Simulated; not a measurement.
# Li2, r2SCAN: a self-consistent calculation at fixed positions

Program: an electronic-structure code (development build), plane waves with its own PAW datasets. The system is an isolated atom, molecule or cluster in a periodic box.

## Input

Lengths are in Å, energies in eV and positions fractional. Keys for the starting density, mixing and convergence are left out.

```yaml
crystal:
  lattice:
    - [11.367362, 0.0, 0.0]
    - [0.0, 12.172912, 0.0]
    - [0.0, 0.0, 12.077403]
  atoms:
    - { symbol: Li, position: [0.598995, 0.016307, 0.655477] }
    - { symbol: Li, position: [0.625231, 0.220409, 0.85931] }
kpoints:
  mp_grid: { grid: [1, 1, 1], shift: [0.0, 0.0, 0.0] }
magnetization:
  spin_polarized: false
scf:
  occupations: { method: fermi_dirac }
  lower_state_search: "off"
hamiltonian:
  pseudopotentials: { kind: paw }
  xc: r2scan
basis:
  ecutwfc: 500
```

## Result

- Free energy: -407.6699 eV per cell, -203.8349 eV per atom (its zero depends on the PAW datasets)
- Energy extrapolated to zero smearing: -407.6663 eV per cell
- Valence electrons: 6
- k-points at the start of the run: 1
- Spin: not polarised

Electrons near each atom are the smooth valence density's integral over a sphere (radii in Å: Li 1.40). The spheres may overlap, only waves up to 11 Å⁻¹ are summed, and the values aren't ionic charges.

| Atom | Electrons |
|---|---|
| Li 1 | 2.20 |
| Li 2 | 2.20 |

Long-wave Fourier components of the smooth valence density, as its integral over the cell times exp(-iG·r), in electrons:

| h k l | d, Å | Re | Im |
|---|---|---|---|
| 0 1 0 | 12.173 | 3.41 | -3.14 |
| 0 0 1 | 12.077 | 0.21 | 4.62 |
| 1 0 0 | 11.367 | -4.19 | 3.56 |
| 0 1 1 | 8.574 | 1.41 | 1.39 |
| 0 1 -1 | 8.574 | -3.34 | -3.99 |
| 1 1 0 | 8.308 | -0.50 | 4.02 |
| 1 -1 0 | 8.308 | -4.49 | -0.18 |
| 1 0 1 | 8.278 | -2.76 | -2.96 |
| 1 0 -1 | 8.278 | 2.75 | 3.55 |
| 1 1 1 | 6.845 | -1.44 | -0.11 |
| 1 1 -1 | 6.845 | 4.81 | 0.82 |
| 1 -1 1 | 6.845 | -0.04 | -4.88 |
| 1 -1 -1 | 6.845 | -0.18 | 2.13 |
| 0 2 0 | 6.087 | 0.14 | -1.68 |

This state isn't known to be the ground state.
